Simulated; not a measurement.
# InAg2Nd, HSE06: a self-consistent calculation at fixed positions

Program: an electronic-structure code (development build), plane waves with its own PAW datasets. The cell is a known structure type with other elements put in, at an estimated volume. It was generated, and needn't be a real material.

## Input

Lengths are in Å, energies in eV and positions fractional. Keys for the starting density, mixing and convergence are left out.

```yaml
crystal:
  lattice:
    - [0.0, 3.512675, 3.512675]
    - [3.512675, 0.0, 3.512675]
    - [3.512675, 3.512675, 0.0]
  atoms:
    - { symbol: In, position: [0.0, 0.0, 0.0] }
    - { symbol: Ag, position: [0.25, 0.25, 0.25] }
    - { symbol: Ag, position: [0.75, 0.75, 0.75] }
    - { symbol: Nd, position: [0.5, 0.5, 0.5] }
kpoints:
  mp_grid: { grid: [3, 3, 3], shift: [0, 0, 0] }
magnetization:
  spin_polarized: false
scf:
  occupations: { method: fermi_dirac }
hamiltonian:
  pseudopotentials: { kind: paw }
  xc: hse06
basis:
  ecutwfc: 420
```

## Result

The hybrid ran on the mesh above. Its free energy and density were then corrected to a 5×5×5 mesh, by adding the change that a PBE run showed between the two meshes.

- Free energy: -28120.8921 eV per cell, -7030.2230 eV per atom (its zero depends on the PAW datasets)
- Valence electrons: 65
- Spin: not polarised

Electrons near each atom are the smooth valence density's integral over a sphere (radii in Å: In 1.40, Ag 1.40, Nd 1.40). The spheres may overlap, only waves up to 11 Å⁻¹ are summed, and the values aren't ionic charges.

| Atom | Electrons |
|---|---|
| In 1 | 11.48 |
| Ag 2 | 18.16 |
| Ag 3 | 18.16 |
| Nd 4 | 11.53 |

Long-wave Fourier components of the smooth valence density, as its integral over the cell times exp(-iG·r), in electrons:

| h k l | d, Å | Re | Im |
|---|---|---|---|
| 0 0 1 | 4.056 | 0.60 | 0.00 |
| 0 1 0 | 4.056 | 0.59 | 0.00 |
| 1 0 0 | 4.056 | 0.59 | 0.00 |
| 1 1 1 | 4.056 | 0.59 | 0.00 |
| 0 1 1 | 3.513 | -11.7 | 0.00 |
| 1 0 1 | 3.513 | -11.7 | 0.00 |
| 1 1 0 | 3.513 | -11.7 | 0.00 |
| 0 1 -1 | 2.484 | 32.7 | 0.00 |
| 1 0 -1 | 2.484 | 32.7 | 0.00 |
| 1 1 2 | 2.484 | 32.7 | 0.00 |
| 1 2 1 | 2.484 | 32.7 | 0.00 |
| 1 -1 0 | 2.484 | 32.7 | 0.00 |
| 2 1 1 | 2.484 | 32.7 | 0.00 |
| 0 1 2 | 2.118 | 1.47 | 0.00 |

This state isn't known to be the ground state.
